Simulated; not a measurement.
# B12, r2SCAN: a self-consistent calculation at fixed positions

Program: an electronic-structure code (development build), plane waves with its own PAW datasets. The cell is a slab in vacuum. It was generated, and needn't be a real material.

## Input

Lengths are in Å, energies in eV and positions fractional. Keys for the starting density, mixing and convergence are left out.

```yaml
crystal:
  lattice:
    - [5.185884, 0.0, 0.0]
    - [-2.459298, -4.391795, 0.0]
    - [0.0, 0.0, 20.06207976]
  atoms:
    - { symbol: B, position: [0.515287, 0.832256, 0.49832133] }
    - { symbol: B, position: [0.510454, 0.182424, 0.49973551] }
    - { symbol: B, position: [0.632901, 0.060837, 0.42775806] }
    - { symbol: B, position: [0.172171, 0.505644, 0.49653286] }
    - { symbol: B, position: [0.058053, 0.278358, 0.57054831] }
    - { symbol: B, position: [0.193602, 0.167377, 0.49442599] }
    - { symbol: B, position: [0.841423, 0.882469, 0.54150713] }
    - { symbol: B, position: [0.853815, 0.461844, 0.54399845] }
    - { symbol: B, position: [0.034793, 0.266325, 0.42368489] }
    - { symbol: B, position: [0.842855, 0.469623, 0.45206782] }
    - { symbol: B, position: [0.669846, 0.086864, 0.57631511] }
    - { symbol: B, position: [0.851017, 0.879616, 0.45348595] }
kpoints:
  mp_grid: { grid: [4, 4, 1], shift: [0.5, 0.0, 0.0] }
magnetization:
  spin_polarized: false
scf:
  occupations: { method: fermi_dirac }
  lower_state_search: "off"
hamiltonian:
  pseudopotentials: { kind: paw }
  xc: r2scan
efield:
  axis: 3
  dipole_correction: true
  amplitude: 0.239
basis:
  ecutwfc: 500
```

## Result

- Free energy: -1869.8122 eV per cell, -155.8177 eV per atom (its zero depends on the PAW datasets)
- Energy extrapolated to zero smearing: -1869.7383 eV per cell
- Valence electrons: 36
- k-points at the start of the run: 8
- Spin: not polarised

Electrons near each atom are the smooth valence density's integral over a sphere (radii in Å: B 1.15). The spheres may overlap, only waves up to 11 Å⁻¹ are summed, and the values aren't ionic charges.

| Atom | Electrons |
|---|---|
| B 1 | 3.44 |
| B 2 | 3.48 |
| B 3 | 3.07 |
| B 4 | 3.49 |
| B 5 | 3.06 |
| B 6 | 3.47 |
| B 7 | 3.16 |
| B 8 | 3.18 |
| B 9 | 3.05 |
| B 10 | 3.09 |
| B 11 | 3.00 |
| B 12 | 3.20 |

Long-wave Fourier components of the smooth valence density, as its integral over the cell times exp(-iG·r), in electrons:

| h k l | d, Å | Re | Im |
|---|---|---|---|
| 0 0 1 | 20.062 | -33.6 | -0.43 |
| 0 0 2 | 10.031 | 27.2 | 0.74 |
| 0 0 3 | 6.687 | -18.8 | -0.87 |
| 0 0 4 | 5.016 | 10.5 | 0.83 |
| 1 0 0 | 4.525 | 3.96 | 5.62 |
| 1 0 1 | 4.414 | -3.57 | -5.01 |
| 1 0 -1 | 4.414 | -3.46 | -4.96 |
| 1 -1 0 | 4.406 | -2.76 | 5.44 |
| 0 1 0 | 4.392 | 2.81 | -5.59 |
| 1 -1 1 | 4.303 | 2.37 | -4.93 |
| 1 -1 -1 | 4.303 | 2.51 | -4.76 |
| 0 1 1 | 4.290 | -2.41 | 4.92 |
| 0 1 -1 | 4.290 | -2.61 | 5.05 |
| 1 0 2 | 4.125 | 2.43 | 3.29 |

This state isn't known to be the ground state.
